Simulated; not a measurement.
# InAuNi, PBE: a self-consistent calculation at fixed positions

Program: an electronic-structure code (development build), plane waves with its own PAW datasets. The cell is a known structure type with other elements put in, then strained and with its atoms displaced. It was generated, and needn't be a real material.

## Input

Lengths are in Å, energies in eV and positions fractional. Keys for the starting density, mixing and convergence are left out.

```yaml
crystal:
  lattice:
    - [-0.030261, 3.120498, 3.03158]
    - [3.086311, 0.083161, 2.918158]
    - [3.084851, 3.005616, 0.084621]
  atoms:
    - { symbol: In, position: [0.956795, 0.962711, 0.022979] }
    - { symbol: Au, position: [0.280711, 0.290998, 0.21704] }
    - { symbol: Ni, position: [0.536412, 0.51482, 0.443878] }
kpoints:
  mp_grid: { grid: [5, 5, 5], shift: [0.0, 0.0, 0.5] }
magnetization:
  spin_polarized: false
scf:
  occupations: { method: fermi_dirac, width: 0.0238 }
  lower_state_search: "off"
hamiltonian:
  pseudopotentials: { kind: paw }
  xc: pbe
basis:
  ecutwfc: 420
```

## Result

- Free energy: -24585.5480 eV per cell, -8195.1827 eV per atom (its zero depends on the PAW datasets)
- Energy extrapolated to zero smearing: -24585.5456 eV per cell
- Valence electrons: 50
- k-points at the start of the run: 63
- Spin: not polarised

Electrons near each atom are the smooth valence density's integral over a sphere (radii in Å: In 1.40, Au 1.40, Ni 1.38). The spheres may overlap, only waves up to 11 Å⁻¹ are summed, and the values aren't ionic charges.

| Atom | Electrons |
|---|---|
| In 1 | 11.85 |
| Au 2 | 18.26 |
| Ni 3 | 17.57 |

Long-wave Fourier components of the smooth valence density, as its integral over the cell times exp(-iG·r), in electrons:

| h k l | d, Å | Re | Im |
|---|---|---|---|
| 1 0 0 | 3.584 | -8.55 | -7.45 |
| 1 1 1 | 3.537 | -3.36 | 15.5 |
| 0 1 0 | 3.402 | -9.55 | -9.17 |
| 0 0 1 | 3.401 | -2.59 | -18.8 |
| 0 1 1 | 3.100 | 9.06 | 4.88 |
| 1 0 1 | 3.016 | 9.30 | 2.48 |
| 1 1 0 | 2.928 | 8.88 | 4.29 |
| 2 1 1 | 2.174 | 22.5 | -2.46 |
| 1 -1 0 | 2.173 | 24.3 | -0.80 |
| 1 1 2 | 2.151 | 23.4 | 5.01 |
| 1 0 -1 | 2.138 | 21.2 | -7.02 |
| 1 2 1 | 2.119 | 22.0 | -1.52 |
| 0 1 -1 | 2.034 | 20.6 | -6.04 |
| 1 -1 -1 | 1.877 | -3.71 | 11.6 |

This state isn't known to be the ground state.
